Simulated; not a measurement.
# Se2TlNi2, PBEsol +U with spin-orbit coupling: a self-consistent calculation at fixed positions

Program: an electronic-structure code (development build), plane waves with its own PAW datasets. The cell matches entry 1538736 of the Crystallography Open Database, at 0.980 times its volume per atom.

## Input

Lengths are in Å, energies in eV and positions fractional. Keys for the starting density, mixing and convergence are left out.

```yaml
crystal:
  lattice:
    - [0.0, 3.861493, 0.0]
    - [3.861493, 0.0, 0.0]
    - [1.930746, 1.930746, -6.660777]
  atoms:
    - { symbol: Se, position: [0.36, 0.36, 0.28] }
    - { symbol: Se, position: [0.64, 0.64, 0.72] }
    - { symbol: Tl, position: [0.0, 0.0, 0.0] }
    - { symbol: Ni, position: [0.75, 0.25, 0.5], spin: 2, spin_axis: [0.34994, 0.93622, -0.03225] }
    - { symbol: Ni, position: [0.25, 0.75, 0.5], spin: 2, spin_axis: [0.34994, 0.93622, -0.03225] }
kpoints:
  mp_grid: { grid: [5, 5, 3], shift: [0.5, 0.5, 0.5] }
magnetization:
  noncollinear: true
  spin_orbit: true
scf:
  occupations: { method: cold, width: 0.0787 }
hamiltonian:
  pseudopotentials: { kind: paw_fr }
  xc: pbesol
  hubbard:
    projectors: all-electron-ortho-atomic
    sites: [{ species: Ni, l: d, u_eff: 2.66 }]
basis:
  ecutwfc: 420
```

## Result

- Free energy: -33788.4064 eV per cell, -6757.6813 eV per atom (its zero depends on the PAW datasets)
- Energy extrapolated to zero smearing: -33788.4060 eV per cell
- Valence electrons: 81
- k-points at the start of the run: 38
- Spin: spinor wavefunctions
- Total spin moment of the cell: about (1.2, 1.4, 0.2) μB

Electrons near each atom are the smooth valence density's integral over a sphere (radii in Å: Se 1.40, Tl 1.40, Ni 1.38). The spheres may overlap, only waves up to 11 Å⁻¹ are summed, and the values aren't ionic charges. The spin moments are the program's own, under a smooth weight round each atom that overlaps its neighbours', so an atom can show some of a neighbour's spin and they needn't add up to the total.

| Atom | Electrons | Spin moment (x, y, z), μB |
|---|---|---|
| Se 1 | 15.08 | 0.09, 0.11, 0.01 |
| Se 2 | 15.08 | 0.09, 0.11, 0.01 |
| Tl 3 | 11.20 | 0.01, 0.01, 0.00 |
| Ni 4 | 17.70 | 0.44, 0.54, 0.07 |
| Ni 5 | 17.70 | 0.44, 0.54, 0.07 |

Eigenvalues of the Hubbard occupation matrices (spin and orbital together):

- Ni 4 3d: 0.64 0.82 0.83 0.90 0.91 0.93 0.94 0.97 0.97 0.97
- Ni 5 3d: 0.64 0.82 0.83 0.90 0.91 0.93 0.94 0.97 0.97 0.97

Long-wave Fourier components of the smooth valence density, as the integral over the cell of the density times exp(-iG·r), in electrons:

| h k l | d, Å | Re | Im |
|---|---|---|---|
| 0 0 1 | 6.661 | -28.0 | 0.00 |
| 0 1 0 | 3.709 | -7.22 | 0.00 |
| 1 0 0 | 3.709 | -7.22 | 0.00 |
| 0 1 1 | 3.709 | -7.22 | 0.00 |
| 1 0 1 | 3.709 | -7.22 | 0.00 |
| 0 0 2 | 3.330 | 14.7 | 0.00 |
| 0 1 -1 | 2.914 | 25.3 | 0.00 |
| 1 0 -1 | 2.914 | 25.3 | 0.00 |
| 0 1 2 | 2.914 | 25.3 | 0.00 |
| 1 0 2 | 2.914 | 25.3 | 0.00 |
| 1 -1 0 | 2.731 | 0.61 | 0.00 |
| 1 1 1 | 2.731 | 0.61 | 0.00 |
| 1 1 0 | 2.526 | 26.8 | 0.00 |
| 1 -1 1 | 2.526 | 26.8 | 0.00 |

This state isn't known to be the ground state.
